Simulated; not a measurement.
# S2Au2, PBE: a self-consistent calculation at fixed positions

Program: an electronic-structure code (development build), plane waves with its own PAW datasets. The cell is a known structure type with other elements put in, then strained and with its atoms displaced. It was generated, and needn't be a real material.

## Input

Lengths are in Å, energies in eV and positions fractional. Keys for the starting density, mixing and convergence are left out.

```yaml
crystal:
  lattice:
    - [1.968372, 3.409822, -0.000294]
    - [-1.969379, 3.410403, 7.8e-05]
    - [-0.000488, -0.000163, 5.150426]
  atoms:
    - { symbol: S, position: [0.312224, 0.340698, 0.236595] }
    - { symbol: S, position: [0.653639, 0.671275, 0.740602] }
    - { symbol: Au, position: [0.993031, 0.000316, 0.989073] }
    - { symbol: Au, position: [0.027199, 0.964097, 0.512466] }
kpoints:
  mp_grid: { grid: [5, 5, 4], shift: [0.0, 0.0, 0.0] }
magnetization:
  spin_polarized: false
scf:
  occupations: { method: methfessel_paxton, width: 0.019 }
  lower_state_search: "off"
hamiltonian:
  pseudopotentials: { kind: paw }
  xc: pbe
basis:
  ecutwfc: 420
```

## Result

- Free energy: -28100.7922 eV per cell, -7025.1981 eV per atom (its zero depends on the PAW datasets)
- Energy extrapolated to zero smearing: -28100.7922 eV per cell
- Valence electrons: 50
- k-points at the start of the run: 51
- Spin: not polarised

Electrons near each atom are the smooth valence density's integral over a sphere (radii in Å: S 1.32, Au 1.40). The spheres may overlap, only waves up to 11 Å⁻¹ are summed, and the values aren't ionic charges.

| Atom | Electrons |
|---|---|
| S 1 | 5.28 |
| S 2 | 5.37 |
| Au 3 | 18.05 |
| Au 4 | 18.07 |

Long-wave Fourier components of the smooth valence density, as its integral over the cell times exp(-iG·r), in electrons:

| h k l | d, Å | Re | Im |
|---|---|---|---|
| 0 0 1 | 5.150 | 0.12 | 2.33 |
| 0 1 0 | 3.411 | 22.3 | 2.97 |
| 1 1 0 | 3.410 | 22.6 | 1.02 |
| 1 0 0 | 3.410 | 22.7 | -1.94 |
| 0 1 1 | 2.844 | -3.95 | -1.01 |
| 0 1 -1 | 2.844 | 4.45 | -4.56 |
| 1 1 -1 | 2.843 | -3.93 | -1.79 |
| 1 0 -1 | 2.843 | 4.10 | 0.88 |
| 1 1 1 | 2.843 | 3.86 | 2.06 |
| 1 0 1 | 2.843 | -3.78 | 3.29 |
| 0 0 2 | 2.575 | 16.2 | -0.72 |
| 0 1 2 | 2.055 | 15.5 | 1.62 |
| 1 0 -2 | 2.055 | 15.6 | -0.84 |
| 1 1 -2 | 2.055 | 15.4 | 0.79 |

This state isn't known to be the ground state.
